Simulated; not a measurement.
# Cu4Bi4S8, r2SCAN: a self-consistent calculation at fixed positions

Program: an electronic-structure code (development build), plane waves with its own PAW datasets. The cell is a slab in vacuum. It was generated, and needn't be a real material.

## Input

Lengths are in Å, energies in eV and positions fractional. Keys for the starting density, mixing and convergence are left out.

```yaml
crystal:
  lattice:
    - [6.247098, 0.0, 0.0]
    - [0.655888, -14.702168, 0.0]
    - [0.0, 0.0, 13.452247]
  atoms:
    - { symbol: Cu, position: [0.726229, 0.178128, 0.21402] }
    - { symbol: Cu, position: [0.740023, 0.682055, 0.060208] }
    - { symbol: Cu, position: [0.23047, 0.321491, 0.220452] }
    - { symbol: Cu, position: [0.263996, 0.828175, 0.066622] }
    - { symbol: Bi, position: [0.2071, 0.069594, 0.063673] }
    - { symbol: Bi, position: [0.243503, 0.547829, 0.217938] }
    - { symbol: Bi, position: [0.734122, 0.435945, 0.061134] }
    - { symbol: Bi, position: [0.737148, 0.926263, 0.226334] }
    - { symbol: S, position: [0.662889, 0.085534, 0.061796] }
    - { symbol: S, position: [0.835765, 0.600762, 0.219182] }
    - { symbol: S, position: [0.144101, 0.403126, 0.078562] }
    - { symbol: S, position: [0.309757, 0.889245, 0.200991] }
    - { symbol: S, position: [0.153786, 0.17448, 0.213322] }
    - { symbol: S, position: [0.362923, 0.681108, 0.069902] }
    - { symbol: S, position: [0.618041, 0.311647, 0.224849] }
    - { symbol: S, position: [0.834243, 0.830841, 0.073784] }
kpoints:
  mp_grid: { grid: [3, 2, 1], shift: [0.5, 0.5, 0.0] }
magnetization:
  spin_polarized: false
scf:
  occupations: { method: fermi_dirac }
  lower_state_search: "off"
hamiltonian:
  pseudopotentials: { kind: paw }
  xc: r2scan
basis:
  ecutwfc: 500
```

## Result

- Free energy: -83411.5234 eV per cell, -5213.2202 eV per atom (its zero depends on the PAW datasets)
- Energy extrapolated to zero smearing: -83411.3847 eV per cell
- Valence electrons: 184
- k-points at the start of the run: 3
- Spin: not polarised

Electrons near each atom are the smooth valence density's integral over a sphere (radii in Å: Cu 1.40, Bi 1.40, S 1.32). The spheres may overlap, only waves up to 11 Å⁻¹ are summed, and the values aren't ionic charges.

| Atom | Electrons |
|---|---|
| Cu 1 | 18.47 |
| Cu 2 | 18.30 |
| Cu 3 | 18.45 |
| Cu 4 | 18.65 |
| Bi 5 | 12.57 |
| Bi 6 | 12.58 |
| Bi 7 | 12.58 |
| Bi 8 | 12.60 |
| S 9 | 5.09 |
| S 10 | 5.13 |
| S 11 | 5.22 |
| S 12 | 5.32 |
| S 13 | 5.27 |
| S 14 | 5.23 |
| S 15 | 5.34 |
| S 16 | 5.24 |

Long-wave Fourier components of the smooth valence density, as its integral over the cell times exp(-iG·r), in electrons:

| h k l | d, Å | Re | Im |
|---|---|---|---|
| 0 1 0 | 14.702 | 0.87 | -0.53 |
| 0 0 1 | 13.452 | 99.6 | -123 |
| 0 1 1 | 9.925 | -13.9 | 18.3 |
| 0 1 -1 | 9.925 | 17.0 | 18.3 |
| 0 2 0 | 7.351 | -14.5 | 4.05 |
| 0 0 2 | 6.726 | -19.3 | -91.7 |
| 0 2 1 | 6.451 | -3.82 | 11.5 |
| 0 2 -1 | 6.451 | -11.9 | -10.2 |
| 1 0 0 | 6.241 | -2.03 | 0.22 |
| 0 1 2 | 6.116 | 9.83 | 38.8 |
| 0 1 -2 | 6.116 | -6.49 | 41.9 |
| 1 1 0 | 5.839 | -5.59 | -2.31 |
| 1 0 1 | 5.661 | -2.81 | 1.79 |
| 1 0 -1 | 5.661 | 0.25 | -0.28 |

This state isn't known to be the ground state.
